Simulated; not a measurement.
# Ge4Rh2Pb, PBE: a self-consistent calculation at fixed positions

Program: an electronic-structure code (development build), plane waves with its own PAW datasets. The cell is a known structure type with other elements put in, at an estimated volume. It was generated, and needn't be a real material.

## Input

Lengths are in Å, energies in eV and positions fractional. Keys for the starting density, mixing and convergence are left out.

```yaml
crystal:
  lattice:
    - [0.0, 4.16771891, 0.0]
    - [4.16771891, 0.0, 0.0]
    - [2.08385896, 2.08385896, -6.45142656]
  atoms:
    - { symbol: Ge, position: [0.0, 0.5, 0.0] }
    - { symbol: Ge, position: [0.5, 0.0, 0.0] }
    - { symbol: Rh, position: [0.355, 0.355, 0.29] }
    - { symbol: Rh, position: [0.645, 0.645, 0.71] }
    - { symbol: Pb, position: [0.0, 0.0, 0.0] }
    - { symbol: Ge, position: [0.155, 0.155, 0.69] }
    - { symbol: Ge, position: [0.845, 0.845, 0.31] }
kpoints:
  mp_grid: { grid: [5, 5, 3], shift: [0.5, 0.5, 0.0] }
magnetization:
  spin_polarized: false
scf:
  occupations: { method: fermi_dirac, width: 0.0183 }
  lower_state_search: "off"
hamiltonian:
  pseudopotentials: { kind: paw }
  xc: pbe
basis:
  ecutwfc: 420
```

## Result

- Free energy: -41863.9751 eV per cell, -5980.5679 eV per atom (its zero depends on the PAW datasets)
- Energy extrapolated to zero smearing: -41863.9717 eV per cell
- Valence electrons: 104
- k-points at the start of the run: 24
- Spin: not polarised

Electrons near each atom are the smooth valence density's integral over a sphere (radii in Å: Ge 1.40, Rh 1.40, Pb 1.40). The spheres may overlap, only waves up to 11 Å⁻¹ are summed, and the values aren't ionic charges.

| Atom | Electrons |
|---|---|
| Ge 1 | 14.31 |
| Ge 2 | 14.31 |
| Rh 3 | 16.21 |
| Rh 4 | 16.21 |
| Pb 5 | 14.67 |
| Ge 6 | 13.67 |
| Ge 7 | 13.67 |

Long-wave Fourier components of the smooth valence density, as its integral over the cell times exp(-iG·r), in electrons:

| h k l | d, Å | Re | Im |
|---|---|---|---|
| 0 0 1 | 6.451 | 20.3 | 0.00 |
| 0 1 0 | 3.966 | 5.93 | 0.00 |
| 1 0 0 | 3.966 | 5.93 | 0.00 |
| 0 1 1 | 3.966 | 5.93 | 0.00 |
| 1 0 1 | 3.966 | 5.93 | 0.00 |
| 0 0 2 | 3.226 | -6.46 | 0.00 |
| 0 1 -1 | 2.993 | 8.25 | 0.00 |
| 1 0 -1 | 2.993 | 8.25 | 0.00 |
| 0 1 2 | 2.993 | 8.26 | 0.00 |
| 1 0 2 | 2.993 | 8.26 | 0.00 |
| 1 1 1 | 2.947 | 28.3 | 0.00 |
| 1 -1 0 | 2.947 | 28.3 | 0.00 |
| 1 1 0 | 2.681 | -22.8 | 0.00 |
| 1 1 2 | 2.681 | -22.8 | 0.00 |

This state isn't known to be the ground state.
